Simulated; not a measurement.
# BrBi2O4Yb, r2SCAN +U: a self-consistent calculation at fixed positions

Program: an electronic-structure code (development build), plane waves with its own PAW datasets. The cell is a slab in vacuum. It was generated, and needn't be a real material.

## Input

Lengths are in Å, energies in eV and positions fractional. Keys for the starting density, mixing and convergence are left out.

```yaml
crystal:
  lattice:
    - [3.943714, 0.0, 0.0]
    - [0.02909, 8.910212, 0.0]
    - [0.0, 0.0, 15.824603]
  atoms:
    - { symbol: Br, position: [0.016293, 0.469722, 0.073713] }
    - { symbol: Bi, position: [0.508668, 0.724876, 0.193907] }
    - { symbol: Bi, position: [0.442596, 0.280611, 0.176411] }
    - { symbol: O, position: [0.056004, 0.835705, 0.168272] }
    - { symbol: O, position: [0.511699, 0.84841, 0.061411] }
    - { symbol: O, position: [0.946943, 0.158466, 0.176657] }
    - { symbol: O, position: [0.514982, 0.161553, 0.047511] }
    - { symbol: Yb, position: [0.984852, 0.001113, 0.060484] }
kpoints:
  mp_grid: { grid: [5, 2, 1], shift: [0.5, 0.0, 0.0] }
magnetization:
  spin_polarized: true
scf:
  occupations: { method: fermi_dirac, width: 0.0134 }
hamiltonian:
  pseudopotentials: { kind: paw }
  xc: r2scan
  hubbard:
    projectors: all-electron-ortho-atomic
    sites: [{ species: Yb, l: f, u_eff: 2.28 }]
basis:
  ecutwfc: 500
```

## Result

- Free energy: -43694.8420 eV per cell, -5461.8553 eV per atom (its zero depends on the PAW datasets)
- Energy extrapolated to zero smearing: -43694.8420 eV per cell
- Valence electrons: 85
- k-points at the start of the run: 6
- Spin: collinear
- Total spin moment of the cell: about 1.0 μB

Electrons near each atom are the smooth valence density's integral over a sphere (radii in Å: Br 1.40, Bi 1.40, O 0.95, Yb 1.40). The spheres may overlap, only waves up to 11 Å⁻¹ are summed, and the values aren't ionic charges. The spin moments are the program's own, from other spheres that don't overlap.

| Atom | Electrons | Spin moment, μB |
|---|---|---|
| Br 1 | 6.03 | 0.01 |
| Bi 2 | 12.63 | 0.00 |
| Bi 3 | 12.62 | 0.00 |
| O 4 | 5.65 | 0.00 |
| O 5 | 5.55 | 0.05 |
| O 6 | 5.64 | 0.01 |
| O 7 | 5.55 | 0.06 |
| Yb 8 | 21.82 | 0.88 |

Eigenvalues of the Hubbard occupation matrices (spin up; spin down):

- Yb 8 4f: 1.00 1.00 1.00 1.00 1.00 1.00 1.00; 0.14 1.00 1.00 1.00 1.00 1.00 1.00

Long-wave Fourier components of the smooth valence density, as its integral over the cell times exp(-iG·r), in electrons:

| h k l | d, Å | Re | Im |
|---|---|---|---|
| 0 0 1 | 15.825 | 56.4 | -52.9 |
| 0 1 0 | 8.910 | 24.3 | -1.47 |
| 0 0 2 | 7.912 | 4.35 | -56.7 |
| 0 1 1 | 7.764 | 22.4 | -11.6 |
| 0 1 -1 | 7.764 | 21.8 | 6.56 |
| 0 1 2 | 5.916 | 14.4 | -19.0 |
| 0 1 -2 | 5.916 | 17.9 | 13.1 |
| 0 0 3 | 5.275 | -17.4 | -24.4 |
| 0 1 3 | 4.539 | 5.13 | -19.3 |
| 0 1 -3 | 4.539 | 11.3 | 18.6 |
| 0 2 0 | 4.455 | -5.24 | 2.19 |
| 0 2 1 | 4.288 | 8.92 | 16.4 |
| 0 2 -1 | 4.288 | 6.28 | -12.2 |
| 0 0 4 | 3.956 | -2.95 | -3.91 |

This state isn't known to be the ground state.
